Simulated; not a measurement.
# Ru2SnFe, a composed functional: a self-consistent calculation at fixed positions

Program: an electronic-structure code (development build), plane waves with its own PAW datasets. The cell is a crystal's, with a point defect. It was generated, and needn't be a real material.

## Input

Lengths are in Å, energies in eV and positions fractional. Keys for the starting density, mixing and convergence are left out.

```yaml
crystal:
  lattice:
    - [0.001956, 3.072776, 3.070454]
    - [3.074912, -0.001051, 3.073461]
    - [3.071448, 3.072319, 0.002413]
  atoms:
    - { symbol: Ru, position: [0.016832, 0.010691, 0.062155] }
    - { symbol: Sn, position: [0.473043, 0.522068, 0.480111] }
    - { symbol: Ru, position: [0.341496, 0.229729, 0.253527] }
    - { symbol: Fe, position: [0.824502, 0.746922, 0.705399] }
kpoints:
  mp_grid: { grid: [5, 5, 5], shift: [0.5, 0.0, 0.5] }
magnetization:
  spin_polarized: false
scf:
  occupations: { method: fermi_dirac, width: 0.1324 }
  lower_state_search: "off"
hamiltonian:
  pseudopotentials: { kind: paw }
  xc: { exchange: rpw86, correlation: pbe }
basis:
  ecutwfc: 420
```

## Result

- Free energy: -22418.5695 eV per cell, -5604.6424 eV per atom (its zero depends on the PAW datasets)
- Energy extrapolated to zero smearing: -22418.3635 eV per cell
- Valence electrons: 62
- k-points at the start of the run: 63
- Spin: not polarised

Electrons near each atom are the smooth valence density's integral over a sphere (radii in Å: Ru 1.40, Sn 1.40, Fe 1.40). The spheres may overlap, only waves up to 11 Å⁻¹ are summed, and the values aren't ionic charges.

| Atom | Electrons |
|---|---|
| Ru 1 | 15.41 |
| Sn 2 | 12.87 |
| Ru 3 | 15.53 |
| Fe 4 | 16.08 |

Long-wave Fourier components of the smooth valence density, as the integral over the cell of the density times exp(-iG·r), in electrons:

| h k l | d, Å | Re | Im |
|---|---|---|---|
| 0 1 0 | 3.550 | 2.97 | 2.08 |
| 1 1 1 | 3.549 | 3.09 | -9.82 |
| 1 0 0 | 3.546 | 1.46 | -0.87 |
| 0 0 1 | 3.545 | -2.75 | -4.40 |
| 1 0 1 | 3.073 | -2.97 | 5.49 |
| 0 1 1 | 3.072 | -3.80 | -9.01 |
| 1 1 0 | 3.071 | -1.35 | 7.95 |
| 1 2 1 | 2.174 | 26.2 | -7.33 |
| 1 -1 0 | 2.173 | 25.1 | -7.02 |
| 0 1 -1 | 2.172 | 27.1 | -0.79 |
| 1 1 2 | 2.172 | 24.1 | -5.83 |
| 2 1 1 | 2.172 | 21.2 | -13.3 |
| 1 0 -1 | 2.170 | 24.3 | -7.52 |
| 0 2 1 | 1.854 | 1.00 | -4.34 |

This state isn't known to be the ground state. Spin polarisation was switched off, and a magnetic state may lie much lower.
